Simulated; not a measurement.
# Zn2O2LaP2, a composed functional: a self-consistent calculation at fixed positions

Program: an electronic-structure code (development build), plane waves with its own PAW datasets. The cell is a known structure type with other elements put in, at an estimated volume. It was generated, and needn't be a real material.

## Input

Lengths are in Å, energies in eV and positions fractional. Keys for the starting density, mixing and convergence are left out.

```yaml
crystal:
  lattice:
    - [2.655665, 4.599744, 0.0]
    - [-2.655665, 4.599744, 0.0]
    - [0.0, 0.0, 7.864458]
  atoms:
    - { symbol: Zn, position: [0.6667, 0.6666, 0.7] }
    - { symbol: Zn, position: [0.3333, 0.3334, 0.3] }
    - { symbol: O, position: [0.6667, 0.6666, 0.45] }
    - { symbol: O, position: [0.3333, 0.3334, 0.55] }
    - { symbol: La, position: [0.0, 0.0, 0.0] }
    - { symbol: P, position: [0.6667, 0.6666, 0.25] }
    - { symbol: P, position: [0.3333, 0.3334, 0.75] }
kpoints:
  mp_grid: { grid: [4, 4, 3], shift: [0.0, 0.0, 0.0] }
magnetization:
  spin_polarized: false
scf:
  occupations: { method: fermi_dirac }
  lower_state_search: "off"
hamiltonian:
  pseudopotentials: { kind: paw }
  xc: { exchange: r2scan, correlation: pbesol }
total_charge: -1
basis:
  ecutwfc: 500
```

## Result

- Free energy: -15592.3439 eV per cell, -2227.4777 eV per atom (its zero depends on the PAW datasets)
- Energy extrapolated to zero smearing: -15592.2847 eV per cell
- Valence electrons: 58
- k-points at the start of the run: 17
- Spin: not polarised

Electrons near each atom are the smooth valence density's integral over a sphere (radii in Å: Zn 1.40, O 0.95, La 1.40, P 1.39). The spheres may overlap, only waves up to 11 Å⁻¹ are summed, and the values aren't ionic charges.

| Atom | Electrons |
|---|---|
| Zn 1 | 11.06 |
| Zn 2 | 11.06 |
| O 3 | 5.88 |
| O 4 | 5.88 |
| La 5 | 8.05 |
| P 6 | 5.35 |
| P 7 | 5.35 |

Long-wave Fourier components of the smooth valence density, as its integral over the cell times exp(-iG·r), in electrons:

| h k l | d, Å | Re | Im |
|---|---|---|---|
| 0 0 1 | 7.864 | -8.83 | 0.00 |
| 0 1 0 | 4.600 | -12.1 | 0.00 |
| 1 0 0 | 4.600 | -12.1 | 0.00 |
| 1 1 0 | 4.600 | -12.1 | 0.00 |
| 0 1 1 | 3.970 | 5.17 | 0.00 |
| 0 1 -1 | 3.970 | 21.8 | 0.00 |
| 1 0 1 | 3.970 | 5.16 | 0.00 |
| 1 0 -1 | 3.970 | 21.8 | 0.00 |
| 1 1 1 | 3.970 | 21.8 | 0.00 |
| 1 1 -1 | 3.970 | 5.16 | 0.00 |
| 0 0 2 | 3.932 | -7.11 | 0.00 |
| 0 1 2 | 2.989 | 12.9 | 0.00 |
| 0 1 -2 | 2.989 | 4.79 | 0.00 |
| 1 0 2 | 2.989 | 12.9 | 0.00 |

This state isn't known to be the ground state.
